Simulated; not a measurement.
# O8Te2Se2, r2SCAN: a self-consistent calculation at fixed positions

Program: an electronic-structure code (development build), plane waves with its own PAW datasets. The cell is strained, with displaced atoms. It was generated, and needn't be a real material.

## Input

Lengths are in Å, energies in eV and positions fractional. Keys for the starting density, mixing and convergence are left out.

```yaml
crystal:
  lattice:
    - [4.390232, 0.008709, -0.054964]
    - [-0.070296, 6.781404, 0.021187]
    - [-2.234024, -3.381417, 6.256317]
  atoms:
    - { symbol: O, position: [0.351956, 0.784261, 0.206199] }
    - { symbol: Te, position: [0.363407, 0.115685, 0.228814] }
    - { symbol: O, position: [0.838894, 0.260073, 0.496403] }
    - { symbol: O, position: [0.705603, 0.058886, 0.103395] }
    - { symbol: O, position: [0.347759, 0.419983, 0.220496] }
    - { symbol: O, position: [0.844373, 0.759753, 0.503351] }
    - { symbol: Se, position: [0.885398, 0.372787, 0.758627] }
    - { symbol: Te, position: [0.636762, 0.892146, 0.781692] }
    - { symbol: O, position: [0.084435, 0.95179, 0.901707] }
    - { symbol: O, position: [0.635948, 0.579007, 0.789138] }
    - { symbol: O, position: [0.620489, 0.190928, 0.768961] }
    - { symbol: Se, position: [0.638103, 0.615927, 0.24863] }
kpoints:
  mp_grid: { grid: [5, 3, 3], shift: [0.5, 0.0, 0.5] }
magnetization:
  spin_polarized: false
scf:
  occupations: { method: fermi_dirac }
  lower_state_search: "off"
hamiltonian:
  pseudopotentials: { kind: paw }
  xc: r2scan
basis:
  ecutwfc: 500
```

## Result

- Free energy: -29484.3192 eV per cell, -2457.0266 eV per atom (its zero depends on the PAW datasets)
- Energy extrapolated to zero smearing: -29484.3192 eV per cell
- Valence electrons: 112
- k-points at the start of the run: 23
- Spin: not polarised

Electrons near each atom are the smooth valence density's integral over a sphere (radii in Å: O 0.95, Te 1.40, Se 1.40). The spheres may overlap, only waves up to 11 Å⁻¹ are summed, and the values aren't ionic charges.

| Atom | Electrons |
|---|---|
| O 1 | 5.74 |
| Te 2 | 14.10 |
| O 3 | 5.78 |
| O 4 | 5.76 |
| O 5 | 5.79 |
| O 6 | 5.84 |
| Se 7 | 16.46 |
| Te 8 | 14.34 |
| O 9 | 5.83 |
| O 10 | 5.74 |
| O 11 | 5.79 |
| Se 12 | 16.77 |

Long-wave Fourier components of the smooth valence density, as the integral over the cell of the density times exp(-iG·r), in electrons:

| h k l | d, Å | Re | Im |
|---|---|---|---|
| 0 0 1 | 6.238 | 7.79 | -0.24 |
| 0 1 0 | 5.971 | 4.05 | -1.29 |
| 0 1 -1 | 5.945 | 4.56 | -1.07 |
| 1 0 -1 | 4.172 | 18.8 | -26.0 |
| 1 0 0 | 4.109 | -17.9 | 27.6 |
| 1 -1 0 | 3.699 | 0.08 | -0.23 |
| 1 1 -1 | 3.671 | 0.61 | 0.12 |
| 0 1 1 | 3.553 | 13.3 | 2.23 |
| 0 1 -2 | 3.537 | 13.8 | 1.91 |
| 0 2 -1 | 3.391 | 48.3 | -0.65 |
| 1 -1 -1 | 3.215 | 9.86 | 19.9 |
| 1 1 -2 | 3.188 | 8.28 | 19.0 |
| 1 -1 1 | 3.149 | -9.62 | -17.3 |
| 1 1 0 | 3.140 | -8.48 | -16.8 |

This state isn't known to be the ground state.
